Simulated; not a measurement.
# CdAs2, a composed functional: a self-consistent calculation at fixed positions

Program: an electronic-structure code (development build), plane waves with its own PAW datasets. The cell is a known structure type with other elements put in, at an estimated volume. It was generated, and needn't be a real material.

## Input

Lengths are in Å, energies in eV and positions fractional. Keys for the starting density, mixing and convergence are left out.

```yaml
crystal:
  lattice:
    - [0.0, 3.113926, 3.113926]
    - [3.113926, 0.0, 3.113926]
    - [3.113926, 3.113926, 0.0]
  atoms:
    - { symbol: Cd, position: [0.0, 0.0, 0.0] }
    - { symbol: As, position: [0.25, 0.25, 0.25] }
    - { symbol: As, position: [0.75, 0.75, 0.75] }
kpoints:
  mp_grid: { grid: [5, 5, 5], shift: [0.0, 0.0, 0.0] }
magnetization:
  spin_polarized: false
scf:
  occupations: { method: fermi_dirac, width: 0.0226 }
  lower_state_search: "off"
hamiltonian:
  pseudopotentials: { kind: paw }
  xc: { exchange: { slater: 0.78, b88: 0.22 }, correlation: pbesol }
basis:
  ecutwfc: 420
```

## Result

- Free energy: -17661.0454 eV per cell, -5887.0151 eV per atom (its zero depends on the PAW datasets)
- Energy extrapolated to zero smearing: -17661.0447 eV per cell
- Valence electrons: 50
- k-points at the start of the run: 10
- Spin: not polarised

Electrons near each atom are the smooth valence density's integral over a sphere (radii in Å: Cd 1.40, As 1.40). The spheres may overlap, only waves up to 11 Å⁻¹ are summed, and the values aren't ionic charges.

| Atom | Electrons |
|---|---|
| Cd 1 | 19.01 |
| As 2 | 13.95 |
| As 3 | 13.95 |

Long-wave Fourier components of the smooth valence density, as its integral over the cell times exp(-iG·r), in electrons:

| h k l | d, Å | Re | Im |
|---|---|---|---|
| 0 0 1 | 3.596 | 14.9 | 0.00 |
| 0 1 0 | 3.596 | 14.9 | 0.00 |
| 1 0 0 | 3.596 | 14.9 | 0.00 |
| 1 1 1 | 3.596 | 14.9 | 0.00 |
| 0 1 1 | 3.114 | -6.74 | 0.00 |
| 1 0 1 | 3.114 | -6.74 | 0.00 |
| 1 1 0 | 3.114 | -6.74 | 0.00 |
| 0 1 -1 | 2.202 | 25.9 | 0.00 |
| 1 0 -1 | 2.202 | 25.9 | 0.00 |
| 1 1 2 | 2.202 | 25.9 | 0.00 |
| 1 -1 0 | 2.202 | 25.9 | 0.00 |
| 1 2 1 | 2.202 | 25.9 | 0.00 |
| 2 1 1 | 2.202 | 25.9 | 0.00 |
| 0 1 2 | 1.878 | 8.41 | 0.00 |

This state isn't known to be the ground state.
